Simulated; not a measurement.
# BiEr, a composed functional: a self-consistent calculation at fixed positions

Program: an electronic-structure code (development build), plane waves with its own PAW datasets. The cell is a slab in vacuum. It was generated, and needn't be a real material.

## Input

Lengths are in Å, energies in eV and positions fractional. Keys for the starting density, mixing and convergence are left out.

```yaml
crystal:
  lattice:
    - [4.245811, 0.0, 0.0]
    - [2.08844, -3.580483, 0.0]
    - [0.0, 0.0, 18.68073447]
  atoms:
    - { symbol: Bi, position: [0.065417, 0.090611, 0.45501423], spin: 0.0 }
    - { symbol: Er, position: [0.750991, 0.748496, 0.54498577], spin: 3.0 }
kpoints:
  mp_grid: { grid: [5, 5, 1], shift: [0.0, 0.0, 0.0] }
magnetization:
  spin_polarized: true
scf:
  occupations: { method: fermi_dirac, width: 0.0724 }
hamiltonian:
  pseudopotentials: { kind: paw }
  xc: { exchange: r2scan, correlation: pbesol }
efield:
  axis: 3
  dipole_correction: true
basis:
  ecutwfc: 500
```

## Result

- Free energy: -24536.0407 eV per cell, -12268.0203 eV per atom (its zero depends on the PAW datasets)
- Energy extrapolated to zero smearing: -24536.0159 eV per cell
- Valence electrons: 37
- k-points at the start of the run: 13
- Spin: collinear
- Total spin moment of the cell: about 3.0 μB

Electrons near each atom are the smooth valence density's integral over a sphere (radii in Å: Bi 1.40, Er 1.40). The spheres may overlap, only waves up to 11 Å⁻¹ are summed, and the values aren't ionic charges. The spin moments are the program's own, from other spheres that don't overlap.

| Atom | Electrons | Spin moment, μB |
|---|---|---|
| Bi 1 | 13.00 | 0.05 |
| Er 2 | 19.85 | 2.89 |

Long-wave Fourier components of the smooth valence density, as its integral over the cell times exp(-iG·r), in electrons:

| h k l | d, Å | Re | Im |
|---|---|---|---|
| 0 0 1 | 18.681 | -35.0 | 1.87 |
| 0 0 2 | 9.340 | 29.4 | -3.54 |
| 0 0 3 | 6.227 | -21.4 | 4.93 |
| 0 0 4 | 4.670 | 12.7 | -5.97 |
| 0 0 5 | 3.736 | -4.35 | 6.58 |
| 1 0 0 | 3.667 | 8.97 | 12.2 |
| 1 1 0 | 3.637 | -10.7 | -8.04 |
| 1 0 1 | 3.599 | -13.9 | -14.0 |
| 1 0 -1 | 3.599 | -3.04 | -9.35 |
| 0 1 0 | 3.580 | 7.86 | 10.8 |
| 1 1 1 | 3.570 | 8.11 | 1.79 |
| 1 1 -1 | 3.570 | 12.3 | 13.4 |
| 0 1 1 | 3.517 | -13.1 | -12.4 |
| 0 1 -1 | 3.517 | -1.71 | -8.15 |

This state isn't known to be the ground state. An open f shell has many self-consistent states, and a run often ends in a higher one.
